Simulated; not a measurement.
# Sn2ZnNa6, PBE: a self-consistent calculation at fixed positions

Program: an electronic-structure code (development build), plane waves with its own PAW datasets. The cell is strained, with displaced atoms. It was generated, and needn't be a real material.

## Input

Lengths are in Å, energies in eV and positions fractional. Keys for the starting density, mixing and convergence are left out.

```yaml
crystal:
  lattice:
    - [-0.046333, 5.469405, -0.070341]
    - [4.990176, -2.777355, 0.01626]
    - [1.323873, 0.10747, -9.464137]
  atoms:
    - { symbol: Sn, position: [0.126054, 0.297265, 0.768116] }
    - { symbol: Sn, position: [0.887026, 0.730404, 0.267924] }
    - { symbol: Zn, position: [0.919597, 0.968701, 0.994557] }
    - { symbol: Na, position: [0.458694, 0.904361, 0.720327] }
    - { symbol: Na, position: [0.525552, 0.109827, 0.290757] }
    - { symbol: Na, position: [0.370638, 0.613982, 0.06938] }
    - { symbol: Na, position: [0.717114, 0.456934, 0.919384] }
    - { symbol: Na, position: [0.16537, 0.3126, 0.428948] }
    - { symbol: Na, position: [0.890585, 0.66626, 0.603446] }
kpoints:
  mp_grid: { grid: [4, 4, 2], shift: [0.5, 0.0, 0.5] }
magnetization:
  spin_polarized: false
scf:
  occupations: { method: fermi_dirac, width: 0.0124 }
  lower_state_search: "off"
hamiltonian:
  pseudopotentials: { kind: paw }
  xc: pbe
basis:
  ecutwfc: 420
```

## Result

- Free energy: -24286.7360 eV per cell, -2698.5262 eV per atom (its zero depends on the PAW datasets)
- Energy extrapolated to zero smearing: -24286.7360 eV per cell
- Valence electrons: 94
- k-points at the start of the run: 16
- Spin: not polarised

Electrons near each atom are the smooth valence density's integral over a sphere (radii in Å: Sn 1.40, Zn 1.40, Na 1.40). The spheres may overlap, only waves up to 11 Å⁻¹ are summed, and the values aren't ionic charges.

| Atom | Electrons |
|---|---|
| Sn 1 | 12.31 |
| Sn 2 | 12.22 |
| Zn 3 | 11.18 |
| Na 4 | 8.27 |
| Na 5 | 8.29 |
| Na 6 | 8.29 |
| Na 7 | 8.30 |
| Na 8 | 8.24 |
| Na 9 | 8.25 |

Long-wave Fourier components of the smooth valence density, as its integral over the cell times exp(-iG·r), in electrons:

| h k l | d, Å | Re | Im |
|---|---|---|---|
| 0 0 1 | 9.457 | 8.47 | 2.50 |
| 0 1 0 | 4.916 | -2.44 | 4.41 |
| 1 -1 0 | 4.820 | 13.1 | 0.91 |
| 1 0 0 | 4.737 | 13.1 | 3.73 |
| 0 0 2 | 4.728 | -9.56 | 5.90 |
| 0 1 1 | 4.641 | 9.44 | 0.69 |
| 1 0 1 | 4.399 | 3.53 | 9.86 |
| 1 -1 -1 | 4.380 | 17.6 | 9.10 |
| 1 -1 1 | 4.215 | -3.16 | 3.46 |
| 0 1 -1 | 4.127 | -6.46 | 6.93 |
| 1 0 -1 | 4.090 | -7.62 | 3.61 |
| 0 1 2 | 3.680 | 12.6 | 1.15 |
| 1 0 2 | 3.510 | 4.94 | 6.04 |
| 1 -1 -2 | 3.459 | 11.3 | 1.95 |

This state isn't known to be the ground state.
